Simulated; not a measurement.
# Pt4Sr2Cd8, a composed functional: a self-consistent calculation at fixed positions

Program: an electronic-structure code (development build), plane waves with its own PAW datasets. The cell is disordered. It was generated, and needn't be a real material.

## Input

Lengths are in Å, energies in eV and positions fractional. Keys for the starting density, mixing and convergence are left out.

```yaml
crystal:
  lattice:
    - [7.343223, 0.049488, -0.766614]
    - [-0.286546, 6.454631, 0.843243]
    - [1.248152, 0.809178, 6.811525]
  atoms:
    - { symbol: Pt, position: [0.012933, 0.913075, 0.821338] }
    - { symbol: Pt, position: [0.051261, 0.509674, 0.201149] }
    - { symbol: Pt, position: [0.536765, 0.900771, 0.714181] }
    - { symbol: Pt, position: [0.458024, 0.162113, 0.954577] }
    - { symbol: Sr, position: [0.268175, 0.193261, 0.482292] }
    - { symbol: Sr, position: [0.237283, 0.539072, 0.784072] }
    - { symbol: Cd, position: [0.098733, 0.12714, 0.103067] }
    - { symbol: Cd, position: [0.708513, 0.553726, 0.621845] }
    - { symbol: Cd, position: [0.029988, 0.792895, 0.441005] }
    - { symbol: Cd, position: [0.844925, 0.187021, 0.538054] }
    - { symbol: Cd, position: [0.743504, 0.724544, 0.113405] }
    - { symbol: Cd, position: [0.374084, 0.673407, 0.299877] }
    - { symbol: Cd, position: [0.790377, 0.344865, 0.002029] }
    - { symbol: Cd, position: [0.611081, 0.021892, 0.306807] }
kpoints:
  mp_grid: { grid: [3, 3, 3], shift: [0.5, 0.5, 0.0] }
magnetization:
  spin_polarized: false
scf:
  occupations: { method: gaussian, width: 0.1715 }
  lower_state_search: "off"
hamiltonian:
  pseudopotentials: { kind: paw }
  xc: { exchange: r2scan, correlation: pbe }
basis:
  ecutwfc: 500
```

## Result

- Free energy: -123392.7149 eV per cell, -8813.7653 eV per atom (its zero depends on the PAW datasets)
- Energy extrapolated to zero smearing: -123392.6800 eV per cell
- Valence electrons: 252
- k-points at the start of the run: 14
- Spin: not polarised

Electrons near each atom are the smooth valence density's integral over a sphere (radii in Å: Pt 1.40, Sr 1.40, Cd 1.40). The spheres may overlap, only waves up to 11 Å⁻¹ are summed, and the values aren't ionic charges.

| Atom | Electrons |
|---|---|
| Pt 1 | 16.91 |
| Pt 2 | 17.00 |
| Pt 3 | 16.91 |
| Pt 4 | 16.90 |
| Sr 5 | 8.13 |
| Sr 6 | 8.11 |
| Cd 7 | 18.88 |
| Cd 8 | 18.72 |
| Cd 9 | 18.85 |
| Cd 10 | 18.77 |
| Cd 11 | 18.77 |
| Cd 12 | 18.77 |
| Cd 13 | 18.83 |
| Cd 14 | 18.89 |

Long-wave Fourier components of the smooth valence density, as its integral over the cell times exp(-iG·r), in electrons:

| h k l | d, Å | Re | Im |
|---|---|---|---|
| 1 0 0 | 7.343 | 15.4 | 30.2 |
| 0 0 1 | 6.751 | 4.26 | -20.6 |
| 0 1 0 | 6.320 | 18.0 | 9.64 |
| 0 1 1 | 5.285 | 4.96 | -14.7 |
| 1 0 1 | 5.214 | -8.96 | -11.2 |
| 1 -1 0 | 4.967 | -12.7 | -0.72 |
| 1 0 -1 | 4.757 | 13.6 | 6.45 |
| 1 1 0 | 4.631 | -5.57 | -8.49 |
| 1 1 1 | 4.316 | -13.0 | 3.45 |
| 1 -1 -1 | 4.264 | -11.8 | -26.1 |
| 0 1 -1 | 4.146 | -10.1 | -28.8 |
| 1 -1 1 | 3.781 | 30.2 | -2.49 |
| 2 0 0 | 3.671 | 8.77 | -15.7 |
| 1 1 -1 | 3.461 | -26.1 | -23.6 |

This state isn't known to be the ground state.
